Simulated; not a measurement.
# CoF6Li2, r2SCAN: a self-consistent calculation at fixed positions

Program: an electronic-structure code (development build), plane waves with its own PAW datasets. The cell is a known structure type with other elements put in, at an estimated volume. It was generated, and needn't be a real material.

## Input

Lengths are in Å, energies in eV and positions fractional. Keys for the starting density, mixing and convergence are left out.

```yaml
crystal:
  lattice:
    - [2.450411, 4.244235, 0.0]
    - [-2.450411, 4.244235, 0.0]
    - [0.0, 0.0, 4.558986]
  atoms:
    - { symbol: Co, position: [0.0, 0.0, 0.0], spin: 3.0 }
    - { symbol: F, position: [0.329, 0.671, 0.259] }
    - { symbol: F, position: [0.0, 0.329, 0.259] }
    - { symbol: F, position: [0.671, 0.0, 0.259] }
    - { symbol: F, position: [0.0, 0.671, 0.741] }
    - { symbol: F, position: [0.671, 0.329, 0.741] }
    - { symbol: F, position: [0.329, 0.0, 0.741] }
    - { symbol: Li, position: [0.3333, 0.3334, 0.5] }
    - { symbol: Li, position: [0.6667, 0.6666, 0.5] }
kpoints:
  mp_grid: { grid: [4, 4, 4], shift: [0.0, 0.0, 0.0] }
magnetization:
  spin_polarized: true
scf:
  occupations: { method: fermi_dirac }
hamiltonian:
  pseudopotentials: { kind: paw }
  xc: r2scan
basis:
  ecutwfc: 500
```

## Result

- Free energy: -10404.1586 eV per cell, -1156.0176 eV per atom (its zero depends on the PAW datasets)
- Energy extrapolated to zero smearing: -10404.1505 eV per cell
- Valence electrons: 65
- k-points at the start of the run: 24
- Spin: collinear
- Total spin moment of the cell: about 5.0 μB

Electrons near each atom are the smooth valence density's integral over a sphere (radii in Å: Co 1.39, F 0.96, Li 1.40). The spheres may overlap, only waves up to 11 Å⁻¹ are summed, and the values aren't ionic charges. The spin moments are the program's own, from other spheres that don't overlap.

| Atom | Electrons | Spin moment, μB |
|---|---|---|
| Co 1 | 16.27 | 3.34 |
| F 2 | 6.67 | 0.26 |
| F 3 | 6.67 | 0.26 |
| F 4 | 6.67 | 0.26 |
| F 5 | 6.67 | 0.26 |
| F 6 | 6.67 | 0.26 |
| F 7 | 6.67 | 0.26 |
| Li 8 | 3.72 | 0.00 |
| Li 9 | 3.72 | 0.00 |

Long-wave Fourier components of the smooth valence density, as its integral over the cell times exp(-iG·r), in electrons:

| h k l | d, Å | Re | Im |
|---|---|---|---|
| 0 0 1 | 4.559 | 7.54 | 0.00 |
| 0 1 0 | 4.244 | 12.3 | 0.00 |
| 1 1 0 | 4.244 | 12.3 | 0.00 |
| 1 0 0 | 4.244 | 12.3 | 0.00 |
| 0 1 1 | 3.106 | 14.1 | 0.00 |
| 0 1 -1 | 3.106 | 14.1 | 0.00 |
| 1 0 1 | 3.106 | 14.1 | 0.00 |
| 1 0 -1 | 3.106 | 14.1 | 0.00 |
| 1 1 1 | 3.106 | 14.1 | 0.00 |
| 1 1 -1 | 3.106 | 14.1 | 0.00 |
| 1 2 0 | 2.450 | -0.17 | 0.00 |
| 1 -1 0 | 2.450 | -0.17 | 0.00 |
| 2 1 0 | 2.450 | -0.17 | 0.00 |
| 0 0 2 | 2.280 | -13.4 | 0.00 |

This state isn't known to be the ground state.
